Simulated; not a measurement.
# Zn2O6C2, PBE: a self-consistent calculation at fixed positions

Program: an electronic-structure code (development build), plane waves with its own PAW datasets. The cell is a crystal's, with a point defect. It was generated, and needn't be a real material.

## Input

Lengths are in Å, energies in eV and positions fractional. Keys for the starting density, mixing and convergence are left out.

```yaml
crystal:
  lattice:
    - [4.718, -0.025212, 0.035396]
    - [-2.380835, 4.222875, -0.007361]
    - [-2.328177, 1.428878, 5.153089]
  atoms:
    - { symbol: Zn, position: [0.983566, 0.983212, 0.969267] }
    - { symbol: Zn, position: [0.483658, 0.508894, 0.496467] }
    - { symbol: O, position: [0.288908, 0.765487, 0.754743] }
    - { symbol: C, position: [0.711945, 0.241386, 0.284328] }
    - { symbol: O, position: [0.530092, 0.733866, 0.780432] }
    - { symbol: O, position: [0.256171, 0.032058, 0.770948] }
    - { symbol: O, position: [0.949214, 0.466427, 0.748974] }
    - { symbol: O, position: [0.520174, 0.31645, 0.265604] }
    - { symbol: C, position: [0.739992, 0.97029, 0.259058] }
    - { symbol: O, position: [0.0508, 0.523179, 0.247816] }
kpoints:
  mp_grid: { grid: [5, 5, 4], shift: [0.0, 0.5, 0.0] }
magnetization:
  spin_polarized: false
scf:
  occupations: { method: fermi_dirac }
  lower_state_search: "off"
hamiltonian:
  pseudopotentials: { kind: paw }
  xc: pbe
basis:
  ecutwfc: 420
```

## Result

- Free energy: -10525.0926 eV per cell, -1052.5093 eV per atom (its zero depends on the PAW datasets)
- Energy extrapolated to zero smearing: -10525.0341 eV per cell
- Valence electrons: 68
- k-points at the start of the run: 51
- Spin: not polarised

Electrons near each atom are the smooth valence density's integral over a sphere (radii in Å: Zn 1.40, O 0.95, C 1.06). The spheres may overlap, only waves up to 11 Å⁻¹ are summed, and the values aren't ionic charges.

| Atom | Electrons |
|---|---|
| Zn 1 | 11.44 |
| Zn 2 | 11.54 |
| O 3 | 6.43 |
| C 4 | 5.85 |
| O 5 | 6.30 |
| O 6 | 5.71 |
| O 7 | 5.54 |
| O 8 | 6.29 |
| C 9 | 3.76 |
| O 10 | 5.68 |

Long-wave Fourier components of the smooth valence density, as the integral over the cell of the density times exp(-iG·r), in electrons:

| h k l | d, Å | Re | Im |
|---|---|---|---|
| 0 0 1 | 5.167 | 0.33 | 5.57 |
| 0 1 0 | 4.058 | -4.20 | 3.21 |
| 1 -1 -1 | 3.984 | 1.85 | -0.73 |
| 1 0 0 | 3.976 | -2.32 | -2.32 |
| 0 1 1 | 3.707 | 5.62 | 8.05 |
| 1 -1 0 | 3.664 | 5.57 | -0.12 |
| 1 0 -1 | 3.599 | 6.99 | -1.04 |
| 0 1 -1 | 2.844 | 27.6 | -3.59 |
| 1 0 1 | 2.837 | 24.6 | 2.01 |
| 1 -1 -2 | 2.812 | 25.7 | -0.46 |
| 0 0 2 | 2.583 | -11.1 | 7.44 |
| 0 1 2 | 2.502 | 2.72 | 3.26 |
| 1 -1 1 | 2.493 | -1.13 | -0.81 |
| 1 0 -2 | 2.454 | 1.34 | 2.74 |

This state isn't known to be the ground state.
